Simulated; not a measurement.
# Na6Br6, r2SCAN: a self-consistent calculation at fixed positions

Program: an electronic-structure code (development build), plane waves with its own PAW datasets. The cell is a known structure type with other elements put in, then strained and with its atoms displaced. It was generated, and needn't be a real material.

## Input

Lengths are in Å, energies in eV and positions fractional. Keys for the starting density, mixing and convergence are left out.

```yaml
crystal:
  lattice:
    - [4.294742, 0.016866, -0.031453]
    - [0.044111, 11.175516, 0.026489]
    - [-0.063095, 0.011315, 8.455072]
  atoms:
    - { symbol: Na, position: [0.499692, 0.007555, 0.558844] }
    - { symbol: Na, position: [0.970129, 0.267292, 0.328062] }
    - { symbol: Na, position: [0.970123, 0.711758, 0.296996] }
    - { symbol: Na, position: [0.47516, 0.98389, 0.074098] }
    - { symbol: Na, position: [0.978642, 0.74282, 0.81761] }
    - { symbol: Na, position: [0.960626, 0.270417, 0.822063] }
    - { symbol: Br, position: [0.503298, 0.699138, 0.577266] }
    - { symbol: Br, position: [0.463201, 0.309923, 0.044921] }
    - { symbol: Br, position: [0.067685, 0.979685, 0.307182] }
    - { symbol: Br, position: [0.962079, 0.997315, 0.823006] }
    - { symbol: Br, position: [0.460622, 0.727562, 0.072353] }
    - { symbol: Br, position: [0.46566, 0.262058, 0.568242] }
kpoints:
  mp_grid: { grid: [4, 2, 2], shift: [0.5, 0.0, 0.0] }
magnetization:
  spin_polarized: false
scf:
  occupations: { method: fermi_dirac }
  lower_state_search: "off"
hamiltonian:
  pseudopotentials: { kind: paw }
  xc: r2scan
basis:
  ecutwfc: 500
```

## Result

- Free energy: -25709.2100 eV per cell, -2142.4342 eV per atom (its zero depends on the PAW datasets)
- Energy extrapolated to zero smearing: -25709.2100 eV per cell
- Valence electrons: 96
- k-points at the start of the run: 8
- Spin: not polarised

Electrons near each atom are the smooth valence density's integral over a sphere (radii in Å: Na 1.40, Br 1.40). The spheres may overlap, only waves up to 11 Å⁻¹ are summed, and the values aren't ionic charges.

| Atom | Electrons |
|---|---|
| Na 1 | 8.20 |
| Na 2 | 8.13 |
| Na 3 | 8.17 |
| Na 4 | 8.24 |
| Na 5 | 8.19 |
| Na 6 | 8.19 |
| Br 7 | 6.09 |
| Br 8 | 6.10 |
| Br 9 | 6.15 |
| Br 10 | 6.13 |
| Br 11 | 6.14 |
| Br 12 | 6.13 |

Long-wave Fourier components of the smooth valence density, as the integral over the cell of the density times exp(-iG·r), in electrons:

| h k l | d, Å | Re | Im |
|---|---|---|---|
| 0 1 0 | 11.175 | 20.0 | 1.41 |
| 0 0 1 | 8.454 | 1.43 | -0.12 |
| 0 1 1 | 6.755 | 2.08 | 2.88 |
| 0 1 -1 | 6.730 | -2.51 | 2.17 |
| 0 2 0 | 5.588 | -23.2 | 1.55 |
| 0 2 1 | 4.670 | -0.11 | 4.59 |
| 0 2 -1 | 4.653 | -0.95 | 8.50 |
| 1 0 0 | 4.294 | 4.60 | 0.40 |
| 0 0 2 | 4.227 | -3.59 | 3.86 |
| 1 1 0 | 4.019 | -5.70 | -1.98 |
| 1 -1 0 | 3.998 | -6.22 | -2.21 |
| 0 1 2 | 3.959 | 7.34 | -8.04 |
| 0 1 -2 | 3.949 | 0.10 | 0.48 |
| 1 0 -1 | 3.852 | 4.75 | -0.64 |

This state isn't known to be the ground state.
